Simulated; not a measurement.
# In4Zn2Te8, PBE: a self-consistent calculation at fixed positions

Program: an electronic-structure code (development build), plane waves with its own PAW datasets. The cell is a slab in vacuum. It was generated, and needn't be a real material.

## Input

Lengths are in Å, energies in eV and positions fractional. Keys for the starting density, mixing and convergence are left out.

```yaml
crystal:
  lattice:
    - [7.607857, 0.0, 0.0]
    - [2.549909, -5.699229, 0.0]
    - [0.0, 0.0, 21.501759]
  atoms:
    - { symbol: In, position: [0.080234, 0.47898, 0.056756] }
    - { symbol: In, position: [0.479687, 0.277636, 0.303661] }
    - { symbol: In, position: [0.686649, 0.141485, 0.131263] }
    - { symbol: In, position: [0.065776, 0.001596, 0.379279] }
    - { symbol: Zn, position: [0.287973, 0.851711, 0.184675] }
    - { symbol: Zn, position: [0.645356, 0.682739, 0.431117] }
    - { symbol: Te, position: [0.799106, 0.355593, 0.034846] }
    - { symbol: Te, position: [0.165054, 0.175654, 0.276323] }
    - { symbol: Te, position: [0.418904, 0.053857, 0.100569] }
    - { symbol: Te, position: [0.804448, 0.825713, 0.340016] }
    - { symbol: Te, position: [0.998306, 0.757982, 0.152569] }
    - { symbol: Te, position: [0.365662, 0.553073, 0.400221] }
    - { symbol: Te, position: [0.575902, 0.487121, 0.222932] }
    - { symbol: Te, position: [0.969059, 0.253217, 0.469437] }
kpoints:
  mp_grid: { grid: [3, 3, 1], shift: [0.5, 0.5, 0.0] }
magnetization:
  spin_polarized: false
scf:
  occupations: { method: fermi_dirac }
  lower_state_search: "off"
hamiltonian:
  pseudopotentials: { kind: paw }
  xc: pbe
basis:
  ecutwfc: 420
```

## Result

- Free energy: -84868.4702 eV per cell, -6062.0336 eV per atom (its zero depends on the PAW datasets)
- Energy extrapolated to zero smearing: -84868.4041 eV per cell
- Valence electrons: 204
- k-points at the start of the run: 5
- Spin: not polarised

Electrons near each atom are the smooth valence density's integral over a sphere (radii in Å: In 1.40, Zn 1.40, Te 1.40). The spheres may overlap, only waves up to 11 Å⁻¹ are summed, and the values aren't ionic charges.

| Atom | Electrons |
|---|---|
| In 1 | 11.49 |
| In 2 | 11.67 |
| In 3 | 11.74 |
| In 4 | 11.69 |
| Zn 5 | 11.30 |
| Zn 6 | 10.98 |
| Te 7 | 14.16 |
| Te 8 | 14.18 |
| Te 9 | 14.29 |
| Te 10 | 14.11 |
| Te 11 | 14.25 |
| Te 12 | 14.20 |
| Te 13 | 14.31 |
| Te 14 | 14.20 |

Long-wave Fourier components of the smooth valence density, as its integral over the cell times exp(-iG·r), in electrons:

| h k l | d, Å | Re | Im |
|---|---|---|---|
| 0 0 1 | 21.502 | 1.64 | -133 |
| 0 0 2 | 10.751 | -4.12 | -1.47 |
| 0 0 3 | 7.167 | -0.34 | -51.1 |
| 1 0 0 | 6.944 | 5.51 | 3.63 |
| 1 0 1 | 6.608 | -8.09 | 10.6 |
| 1 0 -1 | 6.608 | 3.76 | -4.00 |
| 1 0 2 | 5.833 | 22.1 | 19.1 |
| 1 0 -2 | 5.833 | 22.1 | 15.7 |
| 0 1 0 | 5.699 | -2.11 | -14.5 |
| 1 1 0 | 5.690 | 12.2 | -11.4 |
| 0 1 1 | 5.509 | -1.08 | -17.2 |
| 0 1 -1 | 5.509 | 2.15 | -2.33 |
| 1 1 1 | 5.501 | -8.03 | 2.75 |
| 1 1 -1 | 5.501 | -16.9 | 23.3 |

This state isn't known to be the ground state.
